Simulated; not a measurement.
# Cu2FeGeK4, a composed functional: a self-consistent calculation at fixed positions

Program: an electronic-structure code (development build), plane waves with its own PAW datasets. The cell is a known structure type with other elements put in, at an estimated volume. It was generated, and needn't be a real material.

## Input

Lengths are in Å, energies in eV and positions fractional. Keys for the starting density, mixing and convergence are left out.

```yaml
crystal:
  lattice:
    - [0.0, 6.176643, 0.0]
    - [6.176643, 0.0, 0.0]
    - [3.088321, 3.088321, -6.078601]
  atoms:
    - { symbol: Cu, position: [0.75, 0.25, 0.5] }
    - { symbol: Cu, position: [0.25, 0.75, 0.5] }
    - { symbol: Fe, position: [0.0, 0.0, 0.0] }
    - { symbol: Ge, position: [0.5, 0.5, 0.0] }
    - { symbol: K, position: [0.62593, 0.62593, 0.25976] }
    - { symbol: K, position: [0.37407, 0.88569, 0.74024] }
    - { symbol: K, position: [0.11431, 0.11431, 0.25976] }
    - { symbol: K, position: [0.88569, 0.37407, 0.74024] }
kpoints:
  mp_grid: { grid: [3, 3, 3], shift: [0.0, 0.0, 0.0] }
magnetization:
  spin_polarized: false
scf:
  occupations: { method: fermi_dirac }
  lower_state_search: "off"
hamiltonian:
  pseudopotentials: { kind: paw }
  xc: { exchange: { pbe: 0.51, slater: 0.49 }, correlation: pbe }
basis:
  ecutwfc: 420
```

## Result

- Free energy: -27840.7299 eV per cell, -3480.0912 eV per atom (its zero depends on the PAW datasets)
- Energy extrapolated to zero smearing: -27840.4461 eV per cell
- Valence electrons: 104
- k-points at the start of the run: 6
- Spin: not polarised

Electrons near each atom are the smooth valence density's integral over a sphere (radii in Å: Cu 1.40, Fe 1.40, Ge 1.40, K 1.40). The spheres may overlap, only waves up to 11 Å⁻¹ are summed, and the values aren't ionic charges.

| Atom | Electrons |
|---|---|
| Cu 1 | 18.31 |
| Cu 2 | 18.31 |
| Fe 3 | 15.20 |
| Ge 4 | 12.66 |
| K 5 | 8.04 |
| K 6 | 8.04 |
| K 7 | 8.04 |
| K 8 | 8.04 |

Long-wave Fourier components of the smooth valence density, as its integral over the cell times exp(-iG·r), in electrons:

| h k l | d, Å | Re | Im |
|---|---|---|---|
| 0 0 1 | 6.079 | -10.0 | 0.00 |
| 0 1 0 | 5.507 | 2.75 | 0.00 |
| 0 1 1 | 5.507 | 2.75 | 0.00 |
| 1 0 0 | 5.507 | 2.75 | 0.00 |
| 1 0 1 | 5.507 | 2.75 | 0.00 |
| 1 -1 0 | 4.367 | -8.34 | 0.00 |
| 1 1 1 | 4.367 | -8.34 | 0.00 |
| 1 1 2 | 3.547 | 54.2 | 22.7 |
| 1 -1 1 | 3.547 | 54.2 | -22.7 |
| 1 -1 -1 | 3.547 | 54.2 | 22.7 |
| 1 1 0 | 3.547 | 54.2 | -22.7 |
| 0 1 2 | 3.388 | 1.33 | 0.00 |
| 1 0 2 | 3.388 | 1.33 | 0.00 |
| 1 0 -1 | 3.388 | 1.33 | 0.00 |

This state isn't known to be the ground state.
